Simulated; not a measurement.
# Mg2S6P2, a composed functional: a self-consistent calculation at fixed positions

Program: an electronic-structure code (development build), plane waves with its own PAW datasets. The cell is a known structure type with other elements put in, at an estimated volume. It was generated, and needn't be a real material.

## Input

Lengths are in Å, energies in eV and positions fractional. Keys for the starting density, mixing and convergence are left out.

```yaml
crystal:
  lattice:
    - [6.176709, 0.0, 0.0]
    - [-3.088355, 5.34919, 0.0]
    - [0.0, -3.566124, 6.492422]
  atoms:
    - { symbol: Mg, position: [0.16788, 0.33576, 0.50364] }
    - { symbol: Mg, position: [0.83212, 0.66424, 0.49636] }
    - { symbol: S, position: [0.41104, 0.15724, 0.24522] }
    - { symbol: S, position: [0.08798, 0.49902, 0.24522] }
    - { symbol: S, position: [0.7462, 0.83418, 0.24522] }
    - { symbol: S, position: [0.58896, 0.84276, 0.75478] }
    - { symbol: S, position: [0.91202, 0.50098, 0.75478] }
    - { symbol: S, position: [0.2538, 0.16582, 0.75478] }
    - { symbol: P, position: [0.44516, 0.89032, 0.33548] }
    - { symbol: P, position: [0.55484, 0.10968, 0.66452] }
kpoints:
  mp_grid: { grid: [4, 4, 3], shift: [0.0, 0.5, 0.5] }
magnetization:
  spin_polarized: false
scf:
  occupations: { method: cold, width: 0.0398 }
  lower_state_search: "off"
hamiltonian:
  pseudopotentials: { kind: paw }
  xc: { exchange: { rpw86: 0.11, pbe: 0.89 }, correlation: lyp }
basis:
  ecutwfc: 420
```

## Result

- Free energy: -10803.5185 eV per cell, -1080.3519 eV per atom (its zero depends on the PAW datasets)
- Energy extrapolated to zero smearing: -10803.5185 eV per cell
- Valence electrons: 66
- k-points at the start of the run: 24
- Spin: not polarised

Electrons near each atom are the smooth valence density's integral over a sphere (radii in Å: Mg 1.40, S 1.32, P 1.39). The spheres may overlap, only waves up to 11 Å⁻¹ are summed, and the values aren't ionic charges.

| Atom | Electrons |
|---|---|
| Mg 1 | 8.92 |
| Mg 2 | 8.92 |
| S 3 | 5.38 |
| S 4 | 5.38 |
| S 5 | 5.38 |
| S 6 | 5.38 |
| S 7 | 5.38 |
| S 8 | 5.38 |
| P 9 | 5.24 |
| P 10 | 5.24 |

Long-wave Fourier components of the smooth valence density, as the integral over the cell of the density times exp(-iG·r), in electrons:

| h k l | d, Å | Re | Im |
|---|---|---|---|
| 0 0 1 | 6.492 | -20.9 | 0.00 |
| 1 0 0 | 5.158 | 1.89 | 0.00 |
| 0 1 -1 | 5.158 | 1.89 | 0.00 |
| 1 -1 0 | 5.158 | 1.89 | 0.00 |
| 0 1 0 | 4.689 | -3.21 | 0.00 |
| 1 0 -1 | 4.689 | -3.21 | 0.00 |
| 1 -1 1 | 4.689 | -3.21 | 0.00 |
| 1 0 1 | 3.601 | -6.62 | 0.00 |
| 1 -1 -1 | 3.601 | -6.62 | 0.00 |
| 0 1 -2 | 3.601 | -6.62 | 0.00 |
| 0 0 2 | 3.246 | -4.77 | 0.00 |
| 0 1 1 | 3.149 | 8.29 | 0.00 |
| 1 0 -2 | 3.149 | 8.29 | 0.00 |
| 1 -1 2 | 3.149 | 8.29 | 0.00 |

This state isn't known to be the ground state.
